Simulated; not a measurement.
# F6KGdTl2, r2SCAN: a self-consistent calculation at fixed positions

Program: an electronic-structure code (development build), plane waves with its own PAW datasets. The cell is a known structure type with other elements put in, at an estimated volume. It was generated, and needn't be a real material.

## Input

Lengths are in Å, energies in eV and positions fractional. Keys for the starting density, mixing and convergence are left out.

```yaml
crystal:
  lattice:
    - [0.0, 4.526943, 4.526943]
    - [4.526943, 0.0, 4.526943]
    - [4.526943, 4.526943, 0.0]
  atoms:
    - { symbol: F, position: [0.775, 0.225, 0.225] }
    - { symbol: F, position: [0.225, 0.775, 0.225] }
    - { symbol: F, position: [0.225, 0.775, 0.775] }
    - { symbol: F, position: [0.775, 0.225, 0.775] }
    - { symbol: F, position: [0.225, 0.225, 0.775] }
    - { symbol: F, position: [0.775, 0.775, 0.225] }
    - { symbol: K, position: [0.5, 0.5, 0.5] }
    - { symbol: Gd, position: [0.0, 0.0, 0.0] }
    - { symbol: Tl, position: [0.25, 0.25, 0.25] }
    - { symbol: Tl, position: [0.75, 0.75, 0.75] }
kpoints:
  mp_grid: { grid: [4, 4, 4], shift: [0.0, 0.0, 0.0] }
magnetization:
  spin_polarized: false
scf:
  occupations: { method: fermi_dirac, width: 0.0234 }
  lower_state_search: standard
hamiltonian:
  pseudopotentials: { kind: paw }
  xc: r2scan
basis:
  ecutwfc: 500
```

## Result

- Free energy: -38667.0594 eV per cell, -3866.7059 eV per atom (its zero depends on the PAW datasets)
- Energy extrapolated to zero smearing: -38667.0433 eV per cell
- Valence electrons: 95
- k-points at the start of the run: 36 (the crystal's symmetry wasn't imposed)
- Spin: not polarised

Electrons near each atom are the smooth valence density's integral over a sphere (radii in Å: F 0.96, K 1.40, Gd 1.40, Tl 1.40). The spheres may overlap, only waves up to 11 Å⁻¹ are summed, and the values aren't ionic charges.

| Atom | Electrons |
|---|---|
| F 1 | 6.77 |
| F 2 | 6.77 |
| F 3 | 6.77 |
| F 4 | 6.77 |
| F 5 | 6.77 |
| F 6 | 6.77 |
| K 7 | 7.94 |
| Gd 8 | 16.63 |
| Tl 9 | 11.06 |
| Tl 10 | 11.06 |

Long-wave Fourier components of the smooth valence density, as its integral over the cell times exp(-iG·r), in electrons:

| h k l | d, Å | Re | Im |
|---|---|---|---|
| 0 0 1 | 5.227 | 13.5 | 0.00 |
| 0 1 0 | 5.227 | 13.5 | 0.00 |
| 1 0 0 | 5.227 | 13.5 | 0.00 |
| 1 1 1 | 5.227 | 13.5 | 0.00 |
| 0 1 1 | 4.527 | 15.0 | 0.00 |
| 1 0 1 | 4.527 | 15.0 | 0.00 |
| 1 1 0 | 4.527 | 15.0 | 0.00 |
| 1 2 1 | 3.201 | 20.9 | 0.00 |
| 2 1 1 | 3.201 | 20.9 | 0.00 |
| 0 1 -1 | 3.201 | 20.9 | 0.00 |
| 1 0 -1 | 3.201 | 20.9 | 0.00 |
| 1 1 2 | 3.201 | 20.9 | 0.00 |
| 1 -1 0 | 3.201 | 20.9 | 0.00 |
| 0 1 2 | 2.730 | 3.59 | 0.00 |

This state isn't known to be the ground state.
